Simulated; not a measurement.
# S6P4, PBE: a self-consistent calculation at fixed positions

Program: an electronic-structure code (development build), plane waves with its own PAW datasets. The cell is a known structure type with other elements put in, then strained and with its atoms displaced. It was generated, and needn't be a real material.

## Input

Lengths are in Å, energies in eV and positions fractional. Keys for the starting density, mixing and convergence are left out.

```yaml
crystal:
  lattice:
    - [-0.003348, 3.551107, -0.005688]
    - [6.351752, -1.781546, -0.03571]
    - [0.815033, 0.013245, -8.721847]
  atoms:
    - { symbol: S, position: [0.394526, 0.753334, 0.955146] }
    - { symbol: S, position: [0.624672, 0.246055, 0.029204] }
    - { symbol: S, position: [0.773495, 0.553265, 0.66905] }
    - { symbol: S, position: [0.261848, 0.427603, 0.353674] }
    - { symbol: P, position: [0.646594, 0.212384, 0.555213] }
    - { symbol: P, position: [0.388214, 0.759667, 0.43117] }
    - { symbol: S, position: [0.024163, 0.073648, 0.722503] }
    - { symbol: S, position: [0.968649, 0.928218, 0.285932] }
    - { symbol: P, position: [0.203693, 0.408896, 0.857902] }
    - { symbol: P, position: [0.770642, 0.577602, 0.161525] }
kpoints:
  mp_grid: { grid: [5, 3, 2], shift: [0.0, 0.5, 0.0] }
magnetization:
  spin_polarized: false
scf:
  occupations: { method: fermi_dirac }
  lower_state_search: "off"
hamiltonian:
  pseudopotentials: { kind: paw }
  xc: pbe
basis:
  ecutwfc: 420
```

## Result

- Free energy: -8433.3851 eV per cell, -843.3385 eV per atom (its zero depends on the PAW datasets)
- Energy extrapolated to zero smearing: -8433.3694 eV per cell
- Valence electrons: 56
- k-points at the start of the run: 16
- Spin: not polarised

Electrons near each atom are the smooth valence density's integral over a sphere (radii in Å: S 1.32, P 1.39). The spheres may overlap, only waves up to 11 Å⁻¹ are summed, and the values aren't ionic charges.

| Atom | Electrons |
|---|---|
| S 1 | 5.08 |
| S 2 | 5.16 |
| S 3 | 5.17 |
| S 4 | 5.28 |
| P 5 | 4.20 |
| P 6 | 4.29 |
| S 7 | 5.19 |
| S 8 | 5.20 |
| P 9 | 4.29 |
| P 10 | 4.13 |

Long-wave Fourier components of the smooth valence density, as its integral over the cell times exp(-iG·r), in electrons:

| h k l | d, Å | Re | Im |
|---|---|---|---|
| 0 0 1 | 8.717 | -0.50 | 0.40 |
| 0 1 0 | 6.319 | -5.52 | -0.74 |
| 0 1 1 | 5.375 | 3.12 | 0.01 |
| 0 1 -1 | 4.891 | -5.14 | 0.00 |
| 0 0 2 | 4.358 | -1.07 | 2.04 |
| 0 1 2 | 3.766 | -3.90 | -1.07 |
| 0 1 -2 | 3.432 | 1.55 | -0.51 |
| 1 -1 0 | 3.421 | 1.84 | 0.79 |
| 1 0 0 | 3.417 | -0.26 | 0.80 |
| 1 0 1 | 3.214 | -3.33 | 0.88 |
| 1 -1 -1 | 3.210 | -2.23 | 0.71 |
| 1 -1 1 | 3.159 | -2.70 | -1.19 |
| 1 0 -1 | 3.149 | -1.52 | -0.56 |
| 0 2 1 | 3.069 | 1.15 | 0.32 |

This state isn't known to be the ground state.
